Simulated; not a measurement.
# Mg2Fe4O8, PBE: a self-consistent calculation at fixed positions

Program: an electronic-structure code (development build), plane waves with its own PAW datasets. The cell is a slab in vacuum. It was generated, and needn't be a real material.

## Input

Lengths are in Å, energies in eV and positions fractional. Keys for the starting density, mixing and convergence are left out.

```yaml
crystal:
  lattice:
    - [6.112262, 0.0, 0.0]
    - [2.989203, 5.200973, 0.0]
    - [0.0, 0.0, 16.367693]
  atoms:
    - { symbol: Mg, position: [0.070585, 0.091782, 0.080874] }
    - { symbol: Mg, position: [0.422169, 0.412209, 0.149372] }
    - { symbol: Fe, position: [0.94038, 0.897662, 0.264964] }
    - { symbol: Fe, position: [0.44283, 0.895301, 0.260244] }
    - { symbol: Fe, position: [0.751326, 0.760285, 0.107606] }
    - { symbol: Fe, position: [0.931692, 0.432938, 0.263152] }
    - { symbol: O, position: [0.590138, 0.593075, 0.187632] }
    - { symbol: O, position: [0.407599, 0.917912, 0.042227] }
    - { symbol: O, position: [0.438111, 0.404873, 0.042413] }
    - { symbol: O, position: [0.909911, 0.407896, 0.032885] }
    - { symbol: O, position: [0.093257, 0.594821, 0.187047] }
    - { symbol: O, position: [0.922481, 0.919158, 0.026678] }
    - { symbol: O, position: [0.594982, 0.0837, 0.183529] }
    - { symbol: O, position: [0.09084, 0.085248, 0.181352] }
kpoints:
  mp_grid: { grid: [4, 4, 1], shift: [0.5, 0.5, 0.0] }
magnetization:
  spin_polarized: false
scf:
  occupations: { method: fermi_dirac }
  lower_state_search: "off"
hamiltonian:
  pseudopotentials: { kind: paw }
  xc: pbe
basis:
  ecutwfc: 420
```

## Result

- Free energy: -26286.6161 eV per cell, -1877.6154 eV per atom (its zero depends on the PAW datasets)
- Energy extrapolated to zero smearing: -26286.0794 eV per cell
- Valence electrons: 132
- k-points at the start of the run: 8
- Spin: not polarised

Electrons near each atom are the smooth valence density's integral over a sphere (radii in Å: Mg 1.40, Fe 1.40, O 0.95). The spheres may overlap, only waves up to 11 Å⁻¹ are summed, and the values aren't ionic charges.

| Atom | Electrons |
|---|---|
| Mg 1 | 11.14 |
| Mg 2 | 10.86 |
| Fe 3 | 15.15 |
| Fe 4 | 15.23 |
| Fe 5 | 15.27 |
| Fe 6 | 15.13 |
| O 7 | 5.56 |
| O 8 | 5.36 |
| O 9 | 5.32 |
| O 10 | 5.37 |
| O 11 | 5.58 |
| O 12 | 5.34 |
| O 13 | 5.58 |
| O 14 | 5.61 |

Long-wave Fourier components of the smooth valence density, as the integral over the cell of the density times exp(-iG·r), in electrons:

| h k l | d, Å | Re | Im |
|---|---|---|---|
| 0 0 1 | 16.368 | 55.7 | -96.6 |
| 0 0 2 | 8.184 | -34.2 | -51.2 |
| 0 0 3 | 5.456 | -7.73 | 11.1 |
| 1 0 0 | 5.299 | 12.8 | 12.8 |
| 1 1 0 | 5.240 | -12.9 | -9.97 |
| 0 1 0 | 5.201 | 11.0 | 15.9 |
| 1 0 1 | 5.042 | 10.3 | -4.45 |
| 1 0 -1 | 5.042 | -8.38 | 14.5 |
| 1 1 1 | 4.991 | -10.0 | 10.5 |
| 1 1 -1 | 4.991 | 5.23 | -13.0 |
| 0 1 1 | 4.957 | 16.9 | -5.22 |
| 0 1 -1 | 4.957 | -11.4 | 10.2 |
| 1 0 2 | 4.448 | -0.82 | 1.60 |
| 1 0 -2 | 4.448 | -9.70 | -7.30 |

This state isn't known to be the ground state. Spin polarisation was switched off, and a magnetic state may lie much lower.
